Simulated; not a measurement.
# Ge2Ba2Ga2H2GdInPd2, r2SCAN: a self-consistent calculation at fixed positions

Program: an electronic-structure code (development build), plane waves with its own PAW datasets. The cell is a stack of two films. It was generated, and needn't be a real material.

## Input

Lengths are in Å, energies in eV and positions fractional. Keys for the starting density, mixing and convergence are left out.

```yaml
crystal:
  lattice:
    - [4.500062, -0.001988, 0.012313]
    - [2.251752, -3.885252, 0.013463]
    - [0.038404, -0.026316, 14.0039]
  atoms:
    - { symbol: Ge, position: [0.915037, 0.185143, 0.072233] }
    - { symbol: Ge, position: [0.92441, 0.197736, 0.403836] }
    - { symbol: Ba, position: [0.551308, 0.86671, 0.255617] }
    - { symbol: Ba, position: [0.560657, 0.875377, 0.577457] }
    - { symbol: Ga, position: [0.242925, 0.531853, 0.105177] }
    - { symbol: Ga, position: [0.203426, 0.564173, 0.43287] }
    - { symbol: H, position: [0.233596, 0.528984, 0.208538] }
    - { symbol: H, position: [0.23779, 0.537315, 0.541671] }
    - { symbol: Gd, position: [0.82045, 0.927221, 0.868551] }
    - { symbol: In, position: [0.126487, 0.276869, 0.711846] }
    - { symbol: Pd, position: [0.480966, 0.598335, 0.791325] }
    - { symbol: Pd, position: [0.141526, 0.254377, 0.951081] }
kpoints:
  mp_grid: { grid: [5, 5, 2], shift: [0.5, 0.0, 0.5] }
magnetization:
  spin_polarized: false
scf:
  occupations: { method: methfessel_paxton, width: 0.1908 }
  lower_state_search: standard
hamiltonian:
  pseudopotentials: { kind: paw }
  xc: r2scan
basis:
  ecutwfc: 500
```

## Result

- Free energy: -57071.3687 eV per cell, -4755.9474 eV per atom (its zero depends on the PAW datasets)
- Energy extrapolated to zero smearing: -57071.3785 eV per cell
- Valence electrons: 143
- k-points at the start of the run: 25
- Spin: not polarised

Electrons near each atom are the smooth valence density's integral over a sphere (radii in Å: Ge 1.40, Ba 1.40, Ga 1.40, H 0.66, Gd 1.40, In 1.40, Pd 1.40). The spheres may overlap, only waves up to 11 Å⁻¹ are summed, and the values aren't ionic charges.

| Atom | Electrons |
|---|---|
| Ge 1 | 13.47 |
| Ge 2 | 13.01 |
| Ba 3 | 7.41 |
| Ba 4 | 7.51 |
| Ga 5 | 12.36 |
| Ga 6 | 12.29 |
| H 7 | 0.77 |
| H 8 | 0.73 |
| Gd 9 | 16.01 |
| In 10 | 11.66 |
| Pd 11 | 17.41 |
| Pd 12 | 17.71 |

Long-wave Fourier components of the smooth valence density, as its integral over the cell times exp(-iG·r), in electrons:

| h k l | d, Å | Re | Im |
|---|---|---|---|
| 0 0 1 | 14.004 | 20.3 | 14.9 |
| 0 0 2 | 7.002 | 7.59 | 20.6 |
| 0 0 3 | 4.668 | -9.38 | -27.9 |
| 1 1 0 | 3.895 | 4.42 | -4.40 |
| 1 0 0 | 3.892 | 20.4 | -15.0 |
| 0 1 0 | 3.884 | -8.10 | -16.3 |
| 1 1 1 | 3.759 | 6.98 | -6.26 |
| 1 0 1 | 3.753 | 6.90 | -9.82 |
| 1 0 -1 | 3.748 | 11.0 | 8.55 |
| 0 1 1 | 3.747 | -0.53 | -9.93 |
| 1 1 -1 | 3.747 | -6.77 | 7.18 |
| 0 1 -1 | 3.739 | 8.10 | -11.7 |
| 0 0 4 | 3.501 | -12.4 | 3.25 |
| 1 1 2 | 3.414 | -4.23 | 11.2 |

This state isn't known to be the ground state.
